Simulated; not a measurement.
# Cu2Ta2Se2O2, ωPBEh: a self-consistent calculation at fixed positions

Program: an electronic-structure code (development build), plane waves with its own PAW datasets. The cell is a known structure type with other elements put in, at an estimated volume. It was generated, and needn't be a real material.

## Input

Lengths are in Å, energies in eV and positions fractional. Keys for the starting density, mixing and convergence are left out.

```yaml
crystal:
  lattice:
    - [3.78763, 0.0, 0.0]
    - [0.0, 3.78763, 0.0]
    - [0.0, 0.0, 8.192941]
  atoms:
    - { symbol: Cu, position: [0.25, 0.75, 0.5] }
    - { symbol: Cu, position: [0.75, 0.25, 0.5] }
    - { symbol: Ta, position: [0.25, 0.25, 0.1398] }
    - { symbol: Ta, position: [0.75, 0.75, 0.8602] }
    - { symbol: Se, position: [0.25, 0.25, 0.6698] }
    - { symbol: Se, position: [0.75, 0.75, 0.3302] }
    - { symbol: O, position: [0.25, 0.75, 0.0] }
    - { symbol: O, position: [0.75, 0.25, 0.0] }
kpoints:
  mp_grid: { grid: [3, 3, 2], shift: [0, 0, 0] }
magnetization:
  spin_polarized: false
scf:
  occupations: { method: fermi_dirac }
hamiltonian:
  pseudopotentials: { kind: paw }
  xc: wpbeh
basis:
  ecutwfc: 420
```

## Result

The hybrid ran on the mesh above. Its free energy and density were then corrected to a 5×5×3 mesh, by adding the change that a PBE run showed between the two meshes.

- Free energy: -45169.5324 eV per cell, -5646.1915 eV per atom (its zero depends on the PAW datasets)
- Valence electrons: 108
- k-points at the start of the run: 6
- Spin: not polarised

Electrons near each atom are the smooth valence density's integral over a sphere (radii in Å: Cu 1.40, Ta 1.40, Se 1.40, O 0.95). The spheres may overlap, only waves up to 11 Å⁻¹ are summed, and the values aren't ionic charges.

| Atom | Electrons |
|---|---|
| Cu 1 | 19.02 |
| Cu 2 | 19.02 |
| Ta 3 | 10.86 |
| Ta 4 | 10.86 |
| Se 5 | 15.35 |
| Se 6 | 15.35 |
| O 7 | 5.76 |
| O 8 | 5.76 |

Long-wave Fourier components of the smooth valence density, as its integral over the cell times exp(-iG·r), in electrons:

| h k l | d, Å | Re | Im |
|---|---|---|---|
| 0 0 1 | 8.193 | -24.7 | 0.00 |
| 0 0 2 | 4.096 | 26.1 | 0.00 |
| 0 1 1 | 3.438 | 9.17 | 0.00 |
| 0 1 -1 | 3.438 | -9.17 | 0.00 |
| 1 0 1 | 3.438 | 9.17 | 0.00 |
| 1 0 -1 | 3.438 | -9.17 | 0.00 |
| 0 1 2 | 2.781 | -28.8 | 0.00 |
| 0 1 -2 | 2.781 | 28.8 | 0.00 |
| 1 0 2 | 2.781 | -28.8 | 0.00 |
| 1 0 -2 | 2.781 | 28.8 | 0.00 |
| 0 0 3 | 2.731 | -8.86 | 0.00 |
| 1 1 0 | 2.678 | 4.26 | 0.00 |
| 1 -1 0 | 2.678 | -4.26 | 0.00 |
| 1 1 1 | 2.546 | -16.4 | 0.00 |

This state isn't known to be the ground state.
